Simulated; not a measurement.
# Li8In4, r2SCAN: a self-consistent calculation at fixed positions

Program: an electronic-structure code (development build), plane waves with its own PAW datasets. The cell is a known structure type with other elements put in, at an estimated volume. It was generated, and needn't be a real material.

## Input

Lengths are in Å, energies in eV and positions fractional. Keys for the starting density, mixing and convergence are left out.

```yaml
crystal:
  lattice:
    - [6.304174, 0.0, 0.0]
    - [0.0, 4.654517, 0.0]
    - [0.0, 0.0, 8.656866]
  atoms:
    - { symbol: Li, position: [0.03433, 0.25, 0.70169] }
    - { symbol: Li, position: [0.46567, 0.75, 0.20169] }
    - { symbol: Li, position: [0.53433, 0.25, 0.79831] }
    - { symbol: Li, position: [0.96567, 0.75, 0.29831] }
    - { symbol: In, position: [0.22444, 0.25, 0.38657] }
    - { symbol: In, position: [0.27556, 0.75, 0.88657] }
    - { symbol: In, position: [0.72444, 0.25, 0.11343] }
    - { symbol: In, position: [0.77556, 0.75, 0.61343] }
    - { symbol: Li, position: [0.1739, 0.25, 0.06482] }
    - { symbol: Li, position: [0.3261, 0.75, 0.56482] }
    - { symbol: Li, position: [0.6739, 0.25, 0.43518] }
    - { symbol: Li, position: [0.8261, 0.75, 0.93518] }
kpoints:
  mp_grid: { grid: [3, 4, 2], shift: [0.0, 0.0, 0.0] }
magnetization:
  spin_polarized: false
scf:
  occupations: { method: fermi_dirac }
  lower_state_search: "off"
hamiltonian:
  pseudopotentials: { kind: paw }
  xc: r2scan
basis:
  ecutwfc: 500
```

## Result

- Free energy: -24091.1794 eV per cell, -2007.5983 eV per atom (its zero depends on the PAW datasets)
- Energy extrapolated to zero smearing: -24091.1281 eV per cell
- Valence electrons: 76
- k-points at the start of the run: 12
- Spin: not polarised

Electrons near each atom are the smooth valence density's integral over a sphere (radii in Å: Li 1.40, In 1.40). The spheres may overlap, only waves up to 11 Å⁻¹ are summed, and the values aren't ionic charges.

| Atom | Electrons |
|---|---|
| Li 1 | 2.53 |
| Li 2 | 2.53 |
| Li 3 | 2.53 |
| Li 4 | 2.53 |
| In 5 | 11.41 |
| In 6 | 11.41 |
| In 7 | 11.41 |
| In 8 | 11.41 |
| Li 9 | 2.62 |
| Li 10 | 2.62 |
| Li 11 | 2.62 |
| Li 12 | 2.62 |

Long-wave Fourier components of the smooth valence density, as its integral over the cell times exp(-iG·r), in electrons:

| h k l | d, Å | Re | Im |
|---|---|---|---|
| 1 0 1 | 5.096 | -3.84 | 0.00 |
| 1 0 -1 | 5.096 | -3.84 | 0.00 |
| 0 0 2 | 4.328 | 4.50 | 0.00 |
| 0 1 1 | 4.099 | -19.9 | 0.00 |
| 0 1 -1 | 4.099 | 19.9 | 0.00 |
| 1 0 2 | 3.568 | 27.6 | 0.00 |
| 1 0 -2 | 3.568 | -27.6 | 0.00 |
| 1 1 1 | 3.437 | 19.2 | 0.00 |
| 1 1 -1 | 3.437 | 19.2 | 0.00 |
| 1 -1 1 | 3.437 | -19.2 | 0.00 |
| 1 -1 -1 | 3.437 | -19.2 | 0.00 |
| 2 0 0 | 3.152 | -27.3 | 0.00 |
| 2 0 1 | 2.962 | -5.63 | 0.00 |
| 2 0 -1 | 2.962 | 5.63 | 0.00 |

This state isn't known to be the ground state.
